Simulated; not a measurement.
# O8Ag2La2Fe2, r2SCAN: a self-consistent calculation at fixed positions

Program: an electronic-structure code (development build), plane waves with its own PAW datasets. The cell is a known structure type with other elements put in, at an estimated volume. It was generated, and needn't be a real material.

## Input

Lengths are in Å, energies in eV and positions fractional. Keys for the starting density, mixing and convergence are left out.

```yaml
crystal:
  lattice:
    - [3.6981395, 0.0, 0.0]
    - [0.0, 3.6981395, 0.0]
    - [0.0, 0.0, 13.10168932]
  atoms:
    - { symbol: O, position: [0.0, 0.0, 0.241] }
    - { symbol: O, position: [0.5, 0.5, 0.241] }
    - { symbol: O, position: [0.5, 0.5, 0.759] }
    - { symbol: O, position: [0.0, 0.0, 0.759] }
    - { symbol: Ag, position: [0.0, 0.5, 0.5806] }
    - { symbol: Ag, position: [0.5, 0.0, 0.4194] }
    - { symbol: La, position: [0.0, 0.5, 0.8908] }
    - { symbol: La, position: [0.5, 0.0, 0.1092] }
    - { symbol: Fe, position: [0.0, 0.5, 0.276] }
    - { symbol: Fe, position: [0.5, 0.0, 0.724] }
    - { symbol: O, position: [0.0, 0.5, 0.077] }
    - { symbol: O, position: [0.5, 0.0, 0.923] }
    - { symbol: O, position: [0.0, 0.5, 0.404] }
    - { symbol: O, position: [0.5, 0.0, 0.596] }
kpoints:
  mp_grid: { grid: [5, 5, 2], shift: [0.0, 0.0, 0.5] }
magnetization:
  spin_polarized: false
scf:
  occupations: { method: fermi_dirac, width: 0.0262 }
  lower_state_search: "off"
hamiltonian:
  pseudopotentials: { kind: paw }
  xc: r2scan
basis:
  ecutwfc: 500
```

## Result

- Free energy: -41261.0821 eV per cell, -2947.2202 eV per atom (its zero depends on the PAW datasets)
- Energy extrapolated to zero smearing: -41261.0608 eV per cell
- Valence electrons: 140
- k-points at the start of the run: 6
- Spin: not polarised

Electrons near each atom are the smooth valence density's integral over a sphere (radii in Å: O 0.95, Ag 1.40, La 1.40, Fe 1.40). The spheres may overlap, only waves up to 11 Å⁻¹ are summed, and the values aren't ionic charges.

| Atom | Electrons |
|---|---|
| O 1 | 5.72 |
| O 2 | 5.72 |
| O 3 | 5.72 |
| O 4 | 5.72 |
| Ag 5 | 17.80 |
| Ag 6 | 17.80 |
| La 7 | 8.19 |
| La 8 | 8.19 |
| Fe 9 | 17.16 |
| Fe 10 | 17.16 |
| O 11 | 5.66 |
| O 12 | 5.66 |
| O 13 | 5.65 |
| O 14 | 5.65 |

Long-wave Fourier components of the smooth valence density, as its integral over the cell times exp(-iG·r), in electrons:

| h k l | d, Å | Re | Im |
|---|---|---|---|
| 0 0 1 | 13.102 | -19.4 | 0.00 |
| 0 0 2 | 6.551 | -18.2 | 0.00 |
| 0 0 3 | 4.367 | 4.97 | 0.00 |
| 0 1 1 | 3.559 | 0.00 | 14.1 |
| 0 1 -1 | 3.559 | 0.00 | -14.1 |
| 1 0 1 | 3.559 | 0.00 | -14.1 |
| 1 0 -1 | 3.559 | 0.00 | 14.1 |
| 0 0 4 | 3.275 | 6.41 | 0.00 |
| 0 1 2 | 3.220 | 0.00 | 5.31 |
| 0 1 -2 | 3.220 | 0.00 | -5.31 |
| 1 0 2 | 3.220 | 0.00 | -5.31 |
| 1 0 -2 | 3.220 | 0.00 | 5.31 |
| 0 1 3 | 2.822 | 0.00 | -32.7 |
| 0 1 -3 | 2.822 | 0.00 | 32.7 |

This state isn't known to be the ground state.
